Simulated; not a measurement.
# Mg4Sn4Sr4, revPBE with spin-orbit coupling: a self-consistent calculation at fixed positions

Program: an electronic-structure code (development build), plane waves with its own PAW datasets. The cell is strained, with displaced atoms. It was generated, and needn't be a real material.

## Input

Lengths are in Å, energies in eV and positions fractional. Keys for the starting density, mixing and convergence are left out.

```yaml
crystal:
  lattice:
    - [8.045265, -0.01849, -0.001714]
    - [-0.011121, 4.682875, 0.084983]
    - [-0.001833, 0.151139, 8.403709]
  atoms:
    - { symbol: Mg, position: [0.607706, 0.246997, 0.061021] }
    - { symbol: Mg, position: [0.87557, 0.776015, 0.609339] }
    - { symbol: Mg, position: [0.132561, 0.255038, 0.452838] }
    - { symbol: Mg, position: [0.349856, 0.698093, 0.905154] }
    - { symbol: Sn, position: [0.282337, 0.229966, 0.089414] }
    - { symbol: Sn, position: [0.225876, 0.728623, 0.605508] }
    - { symbol: Sn, position: [0.773095, 0.224241, 0.408863] }
    - { symbol: Sn, position: [0.700663, 0.78496, 0.937398] }
    - { symbol: Sr, position: [0.494347, 0.326045, 0.682526] }
    - { symbol: Sr, position: [0.9803, 0.735211, 0.161616] }
    - { symbol: Sr, position: [0.020636, 0.287899, 0.842226] }
    - { symbol: Sr, position: [0.497214, 0.813701, 0.293754] }
kpoints:
  mp_grid: { grid: [3, 4, 2], shift: [0.5, 0.0, 0.0] }
magnetization:
  noncollinear: true
  spin_orbit: true
scf:
  occupations: { method: fermi_dirac, width: 0.0113 }
hamiltonian:
  pseudopotentials: { kind: paw_fr }
  xc: revpbe
basis:
  ecutwfc: 420
```

## Result

- Free energy: -46034.6140 eV per cell, -3836.2178 eV per atom (its zero depends on the PAW datasets)
- Energy extrapolated to zero smearing: -46034.6140 eV per cell
- Valence electrons: 136
- k-points at the start of the run: 14
- Spin: spinor wavefunctions, with every site's spin moment under 0.01 μB

Electrons near each atom are the smooth valence density's integral over a sphere (radii in Å: Mg 1.40, Sn 1.40, Sr 1.40). The spheres may overlap, only waves up to 11 Å⁻¹ are summed, and the values aren't ionic charges.

| Atom | Electrons |
|---|---|
| Mg 1 | 9.20 |
| Mg 2 | 8.93 |
| Mg 3 | 8.96 |
| Mg 4 | 9.14 |
| Sn 5 | 12.54 |
| Sn 6 | 12.54 |
| Sn 7 | 12.38 |
| Sn 8 | 12.53 |
| Sr 9 | 8.14 |
| Sr 10 | 8.10 |
| Sr 11 | 8.14 |
| Sr 12 | 8.12 |

Long-wave Fourier components of the smooth valence density, as the integral over the cell of the density times exp(-iG·r), in electrons:

| h k l | d, Å | Re | Im |
|---|---|---|---|
| 0 0 1 | 8.400 | 5.53 | 3.42 |
| 1 0 0 | 8.045 | -2.74 | -2.86 |
| 1 0 -1 | 5.811 | -21.1 | -1.58 |
| 1 0 1 | 5.809 | -10.9 | 2.96 |
| 0 1 0 | 4.681 | -0.07 | -0.31 |
| 0 0 2 | 4.200 | 20.8 | -5.52 |
| 0 1 1 | 4.153 | -15.3 | -5.77 |
| 1 -1 0 | 4.054 | 1.04 | 6.36 |
| 1 1 0 | 4.037 | -1.79 | 8.38 |
| 0 1 -1 | 4.027 | 14.3 | 10.0 |
| 2 0 0 | 4.023 | -14.5 | -1.63 |
| 1 0 -2 | 3.724 | 15.6 | 3.33 |
| 1 0 2 | 3.723 | -13.0 | 0.19 |
| 1 -1 -1 | 3.697 | 15.0 | -4.82 |

This state isn't known to be the ground state.
